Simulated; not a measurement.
# Fe2Se4, a composed functional: a self-consistent calculation at fixed positions

Program: an electronic-structure code (development build), plane waves with its own PAW datasets. The cell is strained, with displaced atoms. It was generated, and needn't be a real material.

## Input

Lengths are in Å, energies in eV and positions fractional. Keys for the starting density, mixing and convergence are left out.

```yaml
crystal:
  lattice:
    - [4.797126, 0.015841, -0.101292]
    - [0.019109, 5.89011, 0.01941]
    - [-0.075705, 0.012026, 3.624576]
  atoms:
    - { symbol: Fe, position: [0.001739, 0.988693, 0.969829], spin: 4.0 }
    - { symbol: Fe, position: [0.460267, 0.516753, 0.51142], spin: -4.0 }
    - { symbol: Se, position: [0.191884, 0.341639, 0.036007] }
    - { symbol: Se, position: [0.773124, 0.624494, 0.021775] }
    - { symbol: Se, position: [0.68319, 0.187747, 0.502375] }
    - { symbol: Se, position: [0.338453, 0.853667, 0.545733] }
kpoints:
  mp_grid: { grid: [4, 3, 5], shift: [0, 0, 0] }
magnetization:
  spin_polarized: true
scf:
  occupations: { method: fermi_dirac }
hamiltonian:
  pseudopotentials: { kind: paw }
  xc: { exchange: pbe, correlation: pbe, exx: { coeff: 0.131 } }
basis:
  ecutwfc: 420
```

## Result

- Free energy: -30838.1350 eV per cell, -5139.6892 eV per atom (its zero depends on the PAW datasets)
- Energy extrapolated to zero smearing: -30838.1206 eV per cell
- Valence electrons: 96
- k-points at the start of the run: 31
- Spin: collinear
- Total spin moment of the cell: about 2.0 μB

Electrons near each atom are the smooth valence density's integral over a sphere (radii in Å: Fe 1.40, Se 1.40). The spheres may overlap, only waves up to 11 Å⁻¹ are summed, and the values aren't ionic charges. The spin moments are the program's own, from other spheres that don't overlap.

| Atom | Electrons | Spin moment, μB |
|---|---|---|
| Fe 1 | 15.72 | 2.46 |
| Fe 2 | 16.56 | -0.34 |
| Se 3 | 15.17 | -0.02 |
| Se 4 | 15.12 | -0.04 |
| Se 5 | 15.19 | 0.01 |
| Se 6 | 15.35 | -0.04 |

Long-wave Fourier components of the smooth valence density, as its integral over the cell times exp(-iG·r), in electrons:

| h k l | d, Å | Re | Im |
|---|---|---|---|
| 0 1 0 | 5.890 | -3.79 | -1.18 |
| 1 0 0 | 4.794 | -5.46 | -2.00 |
| 1 1 0 | 3.730 | 16.4 | -4.73 |
| 1 -1 0 | 3.706 | 14.7 | 1.93 |
| 0 0 1 | 3.622 | -0.19 | 2.55 |
| 0 1 1 | 3.095 | -4.81 | 5.77 |
| 0 1 -1 | 3.076 | 2.34 | -5.67 |
| 1 0 -1 | 2.950 | 35.3 | 3.75 |
| 0 2 0 | 2.945 | 7.56 | 0.98 |
| 1 0 1 | 2.833 | 38.0 | 1.01 |
| 1 -1 -1 | 2.639 | 30.4 | -1.09 |
| 1 1 -1 | 2.636 | -29.6 | -10.2 |
| 1 1 1 | 2.563 | -25.1 | 3.96 |
| 1 -1 1 | 2.544 | 31.3 | -5.61 |

This state isn't known to be the ground state.
